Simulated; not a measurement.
# Rb2Ga14, PBE: a self-consistent calculation at fixed positions

Program: an electronic-structure code (development build), plane waves with its own PAW datasets. The cell is strained, with displaced atoms. It was generated, and needn't be a real material.

## Input

Lengths are in Å, energies in eV and positions fractional. Keys for the starting density, mixing and convergence are left out.

```yaml
crystal:
  lattice:
    - [6.426057, -0.012663, -0.186166]
    - [-3.223995, 5.808097, 0.102327]
    - [-3.48519, 1.955645, 9.644267]
  atoms:
    - { symbol: Rb, position: [0.176279, 0.805458, 0.578315] }
    - { symbol: Rb, position: [0.818276, 0.190091, 0.429418] }
    - { symbol: Ga, position: [0.188199, 0.816916, 0.951669] }
    - { symbol: Ga, position: [0.195952, 0.430894, 0.936802] }
    - { symbol: Ga, position: [0.570421, 0.812072, 0.935103] }
    - { symbol: Ga, position: [0.804764, 0.191253, 0.052009] }
    - { symbol: Ga, position: [0.418469, 0.17807, 0.054848] }
    - { symbol: Ga, position: [0.803961, 0.580919, 0.056206] }
    - { symbol: Ga, position: [0.457421, 0.537055, 0.376502] }
    - { symbol: Ga, position: [0.524197, 0.444837, 0.633485] }
    - { symbol: Ga, position: [0.206136, 0.785911, 0.231309] }
    - { symbol: Ga, position: [0.215261, 0.194147, 0.234728] }
    - { symbol: Ga, position: [0.786618, 0.772813, 0.223372] }
    - { symbol: Ga, position: [0.785995, 0.227125, 0.762529] }
    - { symbol: Ga, position: [0.191587, 0.222368, 0.759807] }
    - { symbol: Ga, position: [0.762786, 0.783987, 0.772913] }
kpoints:
  mp_grid: { grid: [4, 3, 2], shift: [0.0, 0.0, 0.5] }
magnetization:
  spin_polarized: false
scf:
  occupations: { method: fermi_dirac }
  lower_state_search: "off"
hamiltonian:
  pseudopotentials: { kind: paw }
  xc: pbe
basis:
  ecutwfc: 420
```

## Result

- Free energy: -59498.0865 eV per cell, -3718.6304 eV per atom (its zero depends on the PAW datasets)
- Energy extrapolated to zero smearing: -59498.0431 eV per cell
- Valence electrons: 200
- k-points at the start of the run: 12
- Spin: not polarised

Electrons near each atom are the smooth valence density's integral over a sphere (radii in Å: Rb 1.40, Ga 1.40). The spheres may overlap, only waves up to 11 Å⁻¹ are summed, and the values aren't ionic charges.

| Atom | Electrons |
|---|---|
| Rb 1 | 7.50 |
| Rb 2 | 7.48 |
| Ga 3 | 12.17 |
| Ga 4 | 12.20 |
| Ga 5 | 12.29 |
| Ga 6 | 12.12 |
| Ga 7 | 12.27 |
| Ga 8 | 12.28 |
| Ga 9 | 12.02 |
| Ga 10 | 12.14 |
| Ga 11 | 12.09 |
| Ga 12 | 11.99 |
| Ga 13 | 12.03 |
| Ga 14 | 12.07 |
| Ga 15 | 12.04 |
| Ga 16 | 12.02 |

Long-wave Fourier components of the smooth valence density, as the integral over the cell of the density times exp(-iG·r), in electrons:

| h k l | d, Å | Re | Im |
|---|---|---|---|
| 0 0 1 | 9.536 | 46.4 | 1.98 |
| 0 1 0 | 5.683 | -5.22 | -0.04 |
| 1 -1 -1 | 5.574 | 1.23 | -1.42 |
| 1 0 0 | 5.453 | -5.31 | -0.89 |
| 0 1 1 | 5.382 | 22.2 | 0.95 |
| 1 0 -1 | 5.309 | 17.9 | 3.15 |
| 1 -1 0 | 5.146 | 22.9 | -0.81 |
| 0 0 2 | 4.768 | -8.09 | -1.07 |
| 1 -1 -2 | 4.536 | 3.30 | -1.19 |
| 0 1 -1 | 4.499 | -1.08 | 6.00 |
| 1 0 1 | 4.313 | -2.04 | 0.07 |
| 1 0 -2 | 4.105 | -23.1 | 1.26 |
| 0 1 2 | 4.080 | -21.9 | -0.84 |
| 1 -1 1 | 3.912 | -27.6 | -1.86 |

This state isn't known to be the ground state.
